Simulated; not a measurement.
# PtEr, r2SCAN: a self-consistent calculation at fixed positions

Program: an electronic-structure code (development build), plane waves with its own PAW datasets. The cell is a known structure type with other elements put in, at an estimated volume. It was generated, and needn't be a real material.

## Input

Lengths are in Å, energies in eV and positions fractional. Keys for the starting density, mixing and convergence are left out.

```yaml
crystal:
  lattice:
    - [3.531951, 0.0, 0.0]
    - [0.0, 3.531951, 0.0]
    - [0.0, 0.0, 3.531951]
  atoms:
    - { symbol: Pt, position: [0.0, 0.0, 0.0] }
    - { symbol: Er, position: [0.5, 0.5, 0.5] }
kpoints:
  mp_grid: { grid: [5, 5, 5], shift: [0.0, 0.0, 0.0] }
magnetization:
  spin_polarized: false
scf:
  occupations: { method: fermi_dirac, width: 0.0833 }
  lower_state_search: standard
hamiltonian:
  pseudopotentials: { kind: paw }
  xc: r2scan
basis:
  ecutwfc: 500
```

## Result

- Free energy: -24635.7170 eV per cell, -12317.8585 eV per atom (its zero depends on the PAW datasets)
- Energy extrapolated to zero smearing: -24635.5610 eV per cell
- Valence electrons: 40
- k-points at the start of the run: 63 (the crystal's symmetry wasn't imposed)
- Spin: not polarised

Electrons near each atom are the smooth valence density's integral over a sphere (radii in Å: Pt 1.40, Er 1.40). The spheres may overlap, only waves up to 11 Å⁻¹ are summed, and the values aren't ionic charges.

| Atom | Electrons |
|---|---|
| Pt 1 | 16.98 |
| Er 2 | 20.00 |

Long-wave Fourier components of the smooth valence density, as the integral over the cell of the density times exp(-iG·r), in electrons:

| h k l | d, Å | Re | Im |
|---|---|---|---|
| 0 0 1 | 3.532 | -3.47 | 0.00 |
| 0 1 0 | 3.532 | -3.47 | 0.00 |
| 1 0 0 | 3.532 | -3.47 | 0.00 |
| 0 1 1 | 2.498 | 21.6 | 0.00 |
| 0 1 -1 | 2.498 | 21.6 | 0.00 |
| 1 0 1 | 2.498 | 21.6 | 0.00 |
| 1 0 -1 | 2.498 | 21.6 | 0.00 |
| 1 1 0 | 2.498 | 21.6 | 0.00 |
| 1 -1 0 | 2.498 | 21.6 | 0.00 |
| 1 1 1 | 2.039 | -4.01 | 0.00 |
| 1 1 -1 | 2.039 | -4.01 | 0.00 |
| 1 -1 1 | 2.039 | -4.01 | 0.00 |
| 1 -1 -1 | 2.039 | -4.01 | 0.00 |
| 0 0 2 | 1.766 | 13.7 | 0.00 |

This state isn't known to be the ground state. Spin polarisation was switched off, and a magnetic state may lie much lower.
